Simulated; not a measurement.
# Ag2Ga2S4, r2SCAN: a self-consistent calculation at fixed positions

Program: an electronic-structure code (development build), plane waves with its own PAW datasets. The cell is a known structure type with other elements put in, at an estimated volume. It was generated, and needn't be a real material.

## Input

Lengths are in Å, energies in eV and positions fractional. Keys for the starting density, mixing and convergence are left out.

```yaml
crystal:
  lattice:
    - [0.0, 5.79096, 0.0]
    - [5.79096, 0.0, 0.0]
    - [2.89548, 2.89548, -5.258842]
  atoms:
    - { symbol: Ag, position: [0.0, 0.0, 0.0] }
    - { symbol: Ag, position: [0.75, 0.25, 0.5] }
    - { symbol: Ga, position: [0.5, 0.5, 0.0] }
    - { symbol: Ga, position: [0.25, 0.75, 0.5] }
    - { symbol: S, position: [0.375, 0.4133, 0.75] }
    - { symbol: S, position: [0.5867, 0.125, 0.25] }
    - { symbol: S, position: [0.875, 0.8367, 0.75] }
    - { symbol: S, position: [0.1633, 0.625, 0.25] }
kpoints:
  mp_grid: { grid: [4, 4, 4], shift: [0.0, 0.0, 0.5] }
magnetization:
  spin_polarized: false
scf:
  occupations: { method: fermi_dirac, width: 0.0109 }
  lower_state_search: "off"
hamiltonian:
  pseudopotentials: { kind: paw }
  xc: r2scan
basis:
  ecutwfc: 500
```

## Result

- Free energy: -26416.7393 eV per cell, -3302.0924 eV per atom (its zero depends on the PAW datasets)
- Energy extrapolated to zero smearing: -26416.7393 eV per cell
- Valence electrons: 88
- k-points at the start of the run: 11
- Spin: not polarised

Electrons near each atom are the smooth valence density's integral over a sphere (radii in Å: Ag 1.40, Ga 1.40, S 1.32). The spheres may overlap, only waves up to 11 Å⁻¹ are summed, and the values aren't ionic charges.

| Atom | Electrons |
|---|---|
| Ag 1 | 18.01 |
| Ag 2 | 18.01 |
| Ga 3 | 12.21 |
| Ga 4 | 12.21 |
| S 5 | 5.42 |
| S 6 | 5.42 |
| S 7 | 5.42 |
| S 8 | 5.42 |

Long-wave Fourier components of the smooth valence density, as its integral over the cell times exp(-iG·r), in electrons:

| h k l | d, Å | Re | Im |
|---|---|---|---|
| 0 1 0 | 5.073 | 3.68 | -3.68 |
| 0 1 1 | 5.073 | 3.68 | 3.68 |
| 1 0 0 | 5.073 | 3.68 | 3.68 |
| 1 0 1 | 5.073 | 3.68 | -3.68 |
| 1 1 0 | 3.231 | 45.3 | 11.5 |
| 1 1 2 | 3.231 | 45.3 | -11.5 |
| 1 -1 1 | 3.231 | 45.3 | 11.5 |
| 1 -1 -1 | 3.231 | 45.3 | -11.5 |
| 0 1 2 | 2.999 | 4.63 | -4.63 |
| 0 1 -1 | 2.999 | 4.63 | 4.63 |
| 1 0 2 | 2.999 | 4.63 | 4.63 |
| 1 0 -1 | 2.999 | 4.63 | -4.63 |
| 0 2 1 | 2.896 | 33.1 | 0.00 |
| 2 0 1 | 2.896 | 33.1 | 0.00 |

This state isn't known to be the ground state.
